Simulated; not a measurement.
# Nd2Pd2K2O6, PBE: a self-consistent calculation at fixed positions

Program: an electronic-structure code (development build), plane waves with its own PAW datasets. The cell is disordered. It was generated, and needn't be a real material.

## Input

Lengths are in Å, energies in eV and positions fractional. Keys for the starting density, mixing and convergence are left out.

```yaml
crystal:
  lattice:
    - [6.118705, -0.415537, -0.186446]
    - [-0.43943, 5.916024, -0.724181]
    - [-0.241875, 0.960478, 5.707124]
  atoms:
    - { symbol: Nd, position: [0.893423, 0.450346, 0.258719] }
    - { symbol: Nd, position: [0.101076, 0.979474, 0.389839] }
    - { symbol: Pd, position: [0.576342, 0.769463, 0.195533] }
    - { symbol: Pd, position: [0.429708, 0.383247, 0.379141] }
    - { symbol: K, position: [0.175246, 0.774373, 0.894956] }
    - { symbol: K, position: [0.641475, 0.102997, 0.760993] }
    - { symbol: O, position: [0.141545, 0.413445, 0.622588] }
    - { symbol: O, position: [0.470827, 0.520576, 0.889423] }
    - { symbol: O, position: [0.748431, 0.766486, 0.538475] }
    - { symbol: O, position: [0.710659, 0.068651, 0.344176] }
    - { symbol: O, position: [0.005135, 0.147572, 0.000949] }
    - { symbol: O, position: [0.404541, 0.706255, 0.516769] }
kpoints:
  mp_grid: { grid: [3, 3, 3], shift: [0.5, 0.5, 0.5] }
magnetization:
  spin_polarized: false
scf:
  occupations: { method: fermi_dirac, width: 0.0873 }
  lower_state_search: "off"
hamiltonian:
  pseudopotentials: { kind: paw }
  xc: pbe
basis:
  ecutwfc: 420
```

## Result

- Free energy: -35076.6644 eV per cell, -2923.0554 eV per atom (its zero depends on the PAW datasets)
- Energy extrapolated to zero smearing: -35076.1677 eV per cell
- Valence electrons: 118
- k-points at the start of the run: 14
- Spin: not polarised

Electrons near each atom are the smooth valence density's integral over a sphere (radii in Å: Nd 1.40, Pd 1.40, K 1.40, O 0.95). The spheres may overlap, only waves up to 11 Å⁻¹ are summed, and the values aren't ionic charges.

| Atom | Electrons |
|---|---|
| Nd 1 | 11.51 |
| Nd 2 | 11.52 |
| Pd 3 | 17.33 |
| Pd 4 | 17.16 |
| K 5 | 7.96 |
| K 6 | 7.93 |
| O 7 | 5.38 |
| O 8 | 5.32 |
| O 9 | 5.43 |
| O 10 | 5.54 |
| O 11 | 5.47 |
| O 12 | 5.41 |

Long-wave Fourier components of the smooth valence density, as its integral over the cell times exp(-iG·r), in electrons:

| h k l | d, Å | Re | Im |
|---|---|---|---|
| 1 0 0 | 6.060 | -14.7 | 2.40 |
| 0 1 0 | 5.916 | -5.27 | 7.74 |
| 0 0 1 | 5.769 | -16.9 | -26.9 |
| 1 -1 0 | 4.547 | 13.4 | 18.4 |
| 1 0 -1 | 4.349 | -4.49 | -2.82 |
| 0 1 1 | 4.209 | 6.04 | 8.77 |
| 0 1 -1 | 4.056 | 1.23 | 1.27 |
| 1 0 1 | 4.026 | 14.1 | 9.38 |
| 1 1 0 | 3.977 | 9.00 | -1.79 |
| 1 -1 -1 | 3.731 | -11.5 | 15.3 |
| 1 -1 1 | 3.430 | -7.80 | -8.43 |
| 1 1 -1 | 3.314 | 17.6 | -16.6 |
| 1 1 1 | 3.235 | -9.90 | -7.27 |
| 2 0 0 | 3.030 | 14.4 | -10.6 |

This state isn't known to be the ground state.
